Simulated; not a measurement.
# PdPtF6, PBE: a self-consistent calculation at fixed positions

Program: an electronic-structure code (development build), plane waves with its own PAW datasets. The cell is strained, with displaced atoms. It was generated, and needn't be a real material.

## Input

Lengths are in Å, energies in eV and positions fractional. Keys for the starting density, mixing and convergence are left out.

```yaml
crystal:
  lattice:
    - [4.92503, -0.01455, -0.020428]
    - [-2.475116, 4.25495, -0.006168]
    - [-0.010949, -2.849698, 4.634168]
  atoms:
    - { symbol: Pd, position: [0.037959, 0.045968, 0.011725] }
    - { symbol: Pt, position: [0.555438, 0.022614, 0.508394] }
    - { symbol: F, position: [0.243267, 0.143923, 0.776586] }
    - { symbol: F, position: [0.532976, 0.850281, 0.779542] }
    - { symbol: F, position: [0.841877, 0.398162, 0.716515] }
    - { symbol: F, position: [0.697651, 0.777166, 0.239032] }
    - { symbol: F, position: [0.450878, 0.172416, 0.28616] }
    - { symbol: F, position: [0.059798, 0.520756, 0.262155] }
kpoints:
  mp_grid: { grid: [5, 5, 4], shift: [0.0, 0.5, 0.5] }
magnetization:
  spin_polarized: false
scf:
  occupations: { method: fermi_dirac }
  lower_state_search: "off"
hamiltonian:
  pseudopotentials: { kind: paw }
  xc: pbe
basis:
  ecutwfc: 420
```

## Result

- Free energy: -24330.4632 eV per cell, -3041.3079 eV per atom (its zero depends on the PAW datasets)
- Energy extrapolated to zero smearing: -24330.3830 eV per cell
- Valence electrons: 78
- k-points at the start of the run: 50
- Spin: not polarised

Electrons near each atom are the smooth valence density's integral over a sphere (radii in Å: Pd 1.40, Pt 1.40, F 0.96). The spheres may overlap, only waves up to 11 Å⁻¹ are summed, and the values aren't ionic charges.

| Atom | Electrons |
|---|---|
| Pd 1 | 17.65 |
| Pt 2 | 19.43 |
| F 3 | 6.83 |
| F 4 | 6.69 |
| F 5 | 7.47 |
| F 6 | 6.75 |
| F 7 | 6.77 |
| F 8 | 6.68 |

Long-wave Fourier components of the smooth valence density, as the integral over the cell of the density times exp(-iG·r), in electrons:

| h k l | d, Å | Re | Im |
|---|---|---|---|
| 0 0 1 | 4.623 | 0.01 | -0.57 |
| 1 -1 0 | 4.086 | -3.99 | 1.70 |
| 0 1 -1 | 4.070 | -2.23 | -4.18 |
| 1 0 0 | 4.051 | -3.42 | 3.05 |
| 1 0 -1 | 3.641 | 22.1 | -6.05 |
| 1 -1 1 | 3.632 | 25.9 | -2.57 |
| 0 1 0 | 3.610 | 24.8 | -7.35 |
| 1 -1 -1 | 2.696 | 23.4 | 3.01 |
| 0 1 -2 | 2.696 | 18.9 | -4.67 |
| 1 0 1 | 2.672 | 19.1 | -7.96 |
| 2 -1 0 | 2.462 | 6.13 | -8.97 |
| 1 -2 1 | 2.461 | 5.98 | 3.19 |
| 1 1 -1 | 2.449 | 0.24 | -14.4 |
| 1 0 -2 | 2.335 | -0.01 | 3.36 |

This state isn't known to be the ground state.
